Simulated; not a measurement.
# SiY, r2SCANh: a self-consistent calculation at fixed positions

Program: an electronic-structure code (development build), plane waves with its own PAW datasets. The cell is a known structure type with other elements put in, at an estimated volume. It was generated, and needn't be a real material.

## Input

Lengths are in Å, energies in eV and positions fractional. Keys for the starting density, mixing and convergence are left out.

```yaml
crystal:
  lattice:
    - [0.0, 2.834533, 2.834533]
    - [2.834533, 0.0, 2.834533]
    - [2.834533, 2.834533, 0.0]
  atoms:
    - { symbol: Si, position: [0.0, 0.0, 0.0] }
    - { symbol: "Y", position: [0.5, 0.5, 0.5] }
kpoints:
  mp_grid: { grid: [3, 3, 3], shift: [0, 0, 0] }
magnetization:
  spin_polarized: false
scf:
  occupations: { method: fermi_dirac, width: 0.1492 }
hamiltonian:
  pseudopotentials: { kind: paw }
  xc: r2scanh
basis:
  ecutwfc: 500
```

## Result

The hybrid ran on the mesh above. Its free energy and density were then corrected to a 6×6×6 mesh, by adding the change that an r2SCAN run showed between the two meshes.

- Free energy: -4499.5257 eV per cell, -2249.7628 eV per atom (its zero depends on the PAW datasets)
- Valence electrons: 15
- k-points at the start of the run: 4
- Spin: not polarised

Electrons near each atom are the smooth valence density's integral over a sphere (radii in Å: Si 1.40, Y 1.40). The spheres may overlap, only waves up to 11 Å⁻¹ are summed, and the values aren't ionic charges.

| Atom | Electrons |
|---|---|
| Si 1 | 3.37 |
| Y 2 | 8.97 |

Long-wave Fourier components of the smooth valence density, as its integral over the cell times exp(-iG·r), in electrons:

| h k l | d, Å | Re | Im |
|---|---|---|---|
| 0 0 1 | 3.273 | -4.37 | 0.00 |
| 0 1 0 | 3.273 | -4.37 | 0.00 |
| 1 0 0 | 3.273 | -4.37 | 0.00 |
| 1 1 1 | 3.273 | -4.37 | 0.00 |
| 0 1 1 | 2.834 | 5.76 | 0.00 |
| 1 0 1 | 2.834 | 5.76 | 0.00 |
| 1 1 0 | 2.834 | 5.76 | 0.00 |
| 0 1 -1 | 2.004 | 2.86 | 0.00 |
| 1 0 -1 | 2.004 | 2.86 | 0.00 |
| 1 1 2 | 2.004 | 2.86 | 0.00 |
| 1 2 1 | 2.004 | 2.86 | 0.00 |
| 1 -1 0 | 2.004 | 2.86 | 0.00 |
| 2 1 1 | 2.004 | 2.86 | 0.00 |
| 0 1 2 | 1.709 | -2.15 | 0.00 |

This state isn't known to be the ground state.
